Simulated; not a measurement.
# Sb4MnS6Se, a composed functional: a self-consistent calculation at fixed positions

Program: an electronic-structure code (development build), plane waves with its own PAW datasets. The cell is a crystal's, with a point defect. It was generated, and needn't be a real material.

## Input

Lengths are in Å, energies in eV and positions fractional. Keys for the starting density, mixing and convergence are left out.

```yaml
crystal:
  lattice:
    - [-0.002722, 3.960658, 0.003364]
    - [6.40579, -1.984757, 0.016624]
    - [2.955763, -0.01176, -11.336911]
  atoms:
    - { symbol: Sb, position: [0.091909, 0.26668, 0.045449] }
    - { symbol: Sb, position: [0.903513, 0.705437, 0.918299] }
    - { symbol: Sb, position: [0.270313, 0.666731, 0.372134] }
    - { symbol: Sb, position: [0.707385, 0.390879, 0.677924] }
    - { symbol: Mn, position: [0.050408, 0.039215, 0.497755] }
    - { symbol: S, position: [0.006114, 0.915364, 0.289453] }
    - { symbol: S, position: [0.10592, 0.045213, 0.736568] }
    - { symbol: Se, position: [0.261955, 0.497621, 0.853346] }
    - { symbol: S, position: [0.779122, 0.528465, 0.130851] }
    - { symbol: S, position: [0.385487, 0.660578, 0.539901] }
    - { symbol: S, position: [0.658106, 0.287334, 0.466386] }
    - { symbol: S, position: [0.493372, 0.986548, 0.009858] }
kpoints:
  mp_grid: { grid: [5, 3, 2], shift: [0.5, 0.5, 0.5] }
magnetization:
  spin_polarized: false
scf:
  occupations: { method: fermi_dirac, width: 0.0696 }
  lower_state_search: "off"
hamiltonian:
  pseudopotentials: { kind: paw }
  xc: { exchange: r2scan, correlation: pbe }
total_charge: 2
basis:
  ecutwfc: 500
```

## Result

- Free energy: -40821.4967 eV per cell, -3401.7914 eV per atom (its zero depends on the PAW datasets)
- Energy extrapolated to zero smearing: -40821.4187 eV per cell
- Valence electrons: 125
- k-points at the start of the run: 15
- Spin: not polarised

Electrons near each atom are the smooth valence density's integral over a sphere (radii in Å: Sb 1.40, Mn 1.40, S 1.32, Se 1.40). The spheres may overlap, only waves up to 11 Å⁻¹ are summed, and the values aren't ionic charges.

| Atom | Electrons |
|---|---|
| Sb 1 | 12.85 |
| Sb 2 | 12.94 |
| Sb 3 | 13.40 |
| Sb 4 | 12.66 |
| Mn 5 | 13.74 |
| S 6 | 5.29 |
| S 7 | 5.11 |
| Se 8 | 15.28 |
| S 9 | 5.10 |
| S 10 | 5.70 |
| S 11 | 5.17 |
| S 12 | 5.09 |

Long-wave Fourier components of the smooth valence density, as its integral over the cell times exp(-iG·r), in electrons:

| h k l | d, Å | Re | Im |
|---|---|---|---|
| 0 0 1 | 11.345 | 1.48 | 13.4 |
| 0 1 0 | 6.202 | -17.0 | 0.80 |
| 0 1 1 | 6.123 | -5.24 | -14.9 |
| 0 0 2 | 5.673 | 22.1 | 16.3 |
| 0 1 -1 | 4.947 | -20.5 | 11.8 |
| 0 1 2 | 4.829 | -15.2 | -11.9 |
| 0 0 3 | 3.782 | 0.26 | -5.91 |
| 1 -1 0 | 3.774 | 7.87 | 2.14 |
| 1 0 0 | 3.772 | 21.8 | -14.4 |
| 0 1 -2 | 3.746 | 37.5 | 4.34 |
| 1 -1 -1 | 3.667 | -3.61 | 1.65 |
| 1 0 1 | 3.662 | 0.99 | -1.29 |
| 0 1 3 | 3.660 | -19.6 | -3.97 |
| 1 0 -1 | 3.502 | 11.1 | 2.08 |

This state isn't known to be the ground state.
